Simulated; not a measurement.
# Ag6Sn2, r2SCANh: a self-consistent calculation at fixed positions

Program: an electronic-structure code (development build), plane waves with its own PAW datasets. The cell matches entry 9011118 of the Crystallography Open Database, at 1.013 times its volume per atom.

## Input

Lengths are in Å, energies in eV and positions fractional. Keys for the starting density, mixing and convergence are left out.

```yaml
crystal:
  lattice:
    - [5.993263, 0.0, 0.0]
    - [0.0, 4.800435, 0.0]
    - [0.0, 0.0, 5.206246]
  atoms:
    - { symbol: Ag, position: [0.0, 0.25, 0.6631] }
    - { symbol: Ag, position: [0.5, 0.25, 0.6631] }
    - { symbol: Ag, position: [0.5, 0.75, 0.3369] }
    - { symbol: Ag, position: [0.0, 0.75, 0.3369] }
    - { symbol: Ag, position: [0.25, 0.75, 0.8277] }
    - { symbol: Ag, position: [0.75, 0.25, 0.1723] }
    - { symbol: Sn, position: [0.25, 0.25, 0.1687] }
    - { symbol: Sn, position: [0.75, 0.75, 0.8313] }
kpoints:
  mp_grid: { grid: [2, 3, 2], shift: [0, 0, 0] }
magnetization:
  spin_polarized: false
scf:
  occupations: { method: fermi_dirac, width: 0.0244 }
hamiltonian:
  pseudopotentials: { kind: paw }
  xc: r2scanh
basis:
  ecutwfc: 500
```

## Result

The hybrid ran on the mesh above. Its free energy and density were then corrected to a 3×4×4 mesh, by adding the change that an r2SCAN run showed between the two meshes.

- Free energy: -57699.3586 eV per cell, -7212.4198 eV per atom (its zero depends on the PAW datasets)
- Valence electrons: 142
- k-points at the start of the run: 8
- Spin: not polarised

Electrons near each atom are the smooth valence density's integral over a sphere (radii in Å: Ag 1.40, Sn 1.40). The spheres may overlap, only waves up to 11 Å⁻¹ are summed, and the values aren't ionic charges.

| Atom | Electrons |
|---|---|
| Ag 1 | 18.11 |
| Ag 2 | 18.11 |
| Ag 3 | 18.11 |
| Ag 4 | 18.11 |
| Ag 5 | 18.10 |
| Ag 6 | 18.10 |
| Sn 7 | 12.25 |
| Sn 8 | 12.25 |

Long-wave Fourier components of the smooth valence density, as its integral over the cell times exp(-iG·r), in electrons:

| h k l | d, Å | Re | Im |
|---|---|---|---|
| 0 0 1 | 5.206 | -7.58 | 0.00 |
| 1 0 1 | 3.930 | 8.88 | 0.00 |
| 1 0 -1 | 3.930 | -8.88 | 0.00 |
| 1 1 0 | 3.747 | 9.72 | 0.00 |
| 1 -1 0 | 3.747 | -9.72 | 0.00 |
| 0 1 1 | 3.529 | 7.05 | 0.00 |
| 0 1 -1 | 3.529 | -7.05 | 0.00 |
| 1 1 1 | 3.041 | 3.93 | 0.00 |
| 1 1 -1 | 3.041 | 3.93 | 0.00 |
| 1 -1 1 | 3.041 | -3.93 | 0.00 |
| 1 -1 -1 | 3.041 | -3.93 | 0.00 |
| 2 0 0 | 2.997 | 9.03 | 0.00 |
| 0 0 2 | 2.603 | -40.8 | 0.00 |
| 2 0 1 | 2.597 | -40.8 | 0.00 |

This state isn't known to be the ground state.
